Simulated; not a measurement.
# Ti2Al2O2C2, PBE +U: a self-consistent calculation at fixed positions

Program: an electronic-structure code (development build), plane waves with its own PAW datasets. The cell is a known structure type with other elements put in, then strained and with its atoms displaced. It was generated, and needn't be a real material.

## Input

Lengths are in Å, energies in eV and positions fractional. Keys for the starting density, mixing and convergence are left out.

```yaml
crystal:
  lattice:
    - [1.514661, 2.620138, 0.025288]
    - [-1.520233, 2.623355, 0.00153]
    - [0.075018, -1.70015, 9.247437]
  symmetry: { detect: false, time_reversal: true }
  atoms:
    - { symbol: Ti, position: [0.033026, 0.993039, 0.009715], spin: 1.0 }
    - { symbol: Ti, position: [0.520679, 0.451058, 0.50561], spin: -1.0 }
    - { symbol: Al, position: [0.753978, 0.695587, 0.223761] }
    - { symbol: Al, position: [0.307405, 0.288462, 0.778943] }
    - { symbol: O, position: [0.19032, 0.16031, 0.615231] }
    - { symbol: O, position: [0.807757, 0.754375, 0.412372] }
    - { symbol: C, position: [0.704874, 0.593226, 0.866989] }
    - { symbol: C, position: [0.412438, 0.39312, 0.134036] }
kpoints:
  mp_grid: { grid: [7, 7, 2], shift: [0.5, 0.0, 0.0] }
magnetization:
  spin_polarized: true
  magnetic_field: 2.2
scf:
  occupations: { method: methfessel_paxton, width: 0.065 }
  lower_state_search: "off"
hamiltonian:
  pseudopotentials: { kind: paw }
  xc: pbe
  hubbard:
    projectors: all-electron-ortho-atomic
    sites:
      - { l: d, u: 5.95, j: 0.77, site: 0 }
      - { l: d, u: 5.95, j: 0.77, site: 1 }
basis:
  ecutwfc: 420
```

## Result

- Free energy: -7705.7794 eV per cell, -963.2224 eV per atom (its zero depends on the PAW datasets)
- Energy extrapolated to zero smearing: -7705.7796 eV per cell
- Valence electrons: 50
- k-points at the start of the run: 50
- Spin: collinear
- Total spin moment of the cell: about -1.4 μB

Electrons near each atom are the smooth valence density's integral over a sphere (radii in Å: Ti 1.40, Al 1.40, O 0.95, C 1.06). The spheres may overlap, only waves up to 11 Å⁻¹ are summed, and the values aren't ionic charges. The spin moments are the program's own, from other spheres that don't overlap.

| Atom | Electrons | Spin moment, μB |
|---|---|---|
| Ti 1 | 11.77 | 0.02 |
| Ti 2 | 12.06 | -0.91 |
| Al 3 | 3.97 | 0.00 |
| Al 4 | 4.69 | 0.00 |
| O 5 | 6.04 | 0.00 |
| O 6 | 6.00 | -0.01 |
| C 7 | 4.24 | 0.00 |
| C 8 | 4.33 | 0.00 |

Long-wave Fourier components of the smooth valence density, as its integral over the cell times exp(-iG·r), in electrons:

| h k l | d, Å | Re | Im |
|---|---|---|---|
| 0 0 1 | 9.255 | -3.30 | 0.53 |
| 0 0 2 | 4.628 | 18.3 | -2.30 |
| 0 0 3 | 3.085 | -2.23 | -1.30 |
| 1 0 0 | 2.617 | 0.22 | 0.49 |
| 0 1 0 | 2.615 | -1.21 | -1.24 |
| 1 1 -1 | 2.607 | -0.77 | -0.21 |
| 0 1 -1 | 2.587 | 5.24 | 0.49 |
| 1 1 0 | 2.581 | 6.10 | -1.69 |
| 1 0 -1 | 2.570 | 6.10 | -2.39 |
| 1 0 1 | 2.470 | 10.7 | -1.35 |
| 0 1 1 | 2.452 | 11.0 | 1.91 |
| 1 1 -2 | 2.444 | 11.1 | 3.70 |
| 0 1 -2 | 2.384 | 9.72 | 2.18 |
| 1 1 1 | 2.380 | 9.93 | -1.70 |

This state isn't known to be the ground state.
